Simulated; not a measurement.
# Sb2Fe2Dy, PBE: a self-consistent calculation at fixed positions

Program: an electronic-structure code (development build), plane waves with its own PAW datasets. The cell is a known structure type with other elements put in, then strained and with its atoms displaced. It was generated, and needn't be a real material.

## Input

Lengths are in Å, energies in eV and positions fractional. Keys for the starting density, mixing and convergence are left out.

```yaml
crystal:
  lattice:
    - [-0.009084, 4.264615, 0.004992]
    - [4.260728, -0.009084, -0.003511]
    - [2.130458, 2.121174, -5.654005]
  atoms:
    - { symbol: Sb, position: [0.392079, 0.349847, 0.271846] }
    - { symbol: Sb, position: [0.643637, 0.619814, 0.774578] }
    - { symbol: Fe, position: [0.755755, 0.224995, 0.518084] }
    - { symbol: Fe, position: [0.304788, 0.827562, 0.493384] }
    - { symbol: Dy, position: [0.041996, 0.014214, 0.947683] }
kpoints:
  mp_grid: { grid: [5, 5, 3], shift: [0.0, 0.0, 0.5] }
magnetization:
  spin_polarized: false
scf:
  occupations: { method: fermi_dirac }
  lower_state_search: "off"
hamiltonian:
  pseudopotentials: { kind: paw }
  xc: pbe
basis:
  ecutwfc: 420
```

## Result

- Free energy: -32531.5437 eV per cell, -6506.3087 eV per atom (its zero depends on the PAW datasets)
- Energy extrapolated to zero smearing: -32531.0717 eV per cell
- Valence electrons: 82
- k-points at the start of the run: 38
- Spin: not polarised

Electrons near each atom are the smooth valence density's integral over a sphere (radii in Å: Sb 1.40, Fe 1.40, Dy 1.40). The spheres may overlap, only waves up to 11 Å⁻¹ are summed, and the values aren't ionic charges.

| Atom | Electrons |
|---|---|
| Sb 1 | 13.52 |
| Sb 2 | 13.38 |
| Fe 3 | 15.77 |
| Fe 4 | 15.95 |
| Dy 5 | 17.89 |

Long-wave Fourier components of the smooth valence density, as its integral over the cell times exp(-iG·r), in electrons:

| h k l | d, Å | Re | Im |
|---|---|---|---|
| 0 0 1 | 5.655 | -12.5 | 6.55 |
| 1 0 0 | 3.993 | -4.64 | -1.44 |
| 0 1 1 | 3.989 | -8.04 | 5.68 |
| 1 0 1 | 3.987 | 1.93 | 4.50 |
| 0 1 0 | 3.985 | 8.97 | -4.06 |
| 1 -1 0 | 3.021 | 7.24 | -5.37 |
| 1 1 1 | 3.008 | 10.6 | 4.95 |
| 1 0 -1 | 2.828 | 27.0 | -7.15 |
| 0 0 2 | 2.827 | 15.1 | 10.8 |
| 0 1 2 | 2.826 | 24.5 | 3.54 |
| 1 0 2 | 2.821 | 21.9 | 0.07 |
| 0 1 -1 | 2.821 | 14.6 | -0.79 |
| 1 -1 -1 | 2.667 | 32.4 | -5.37 |
| 1 -1 1 | 2.661 | 31.2 | 0.84 |

This state isn't known to be the ground state.
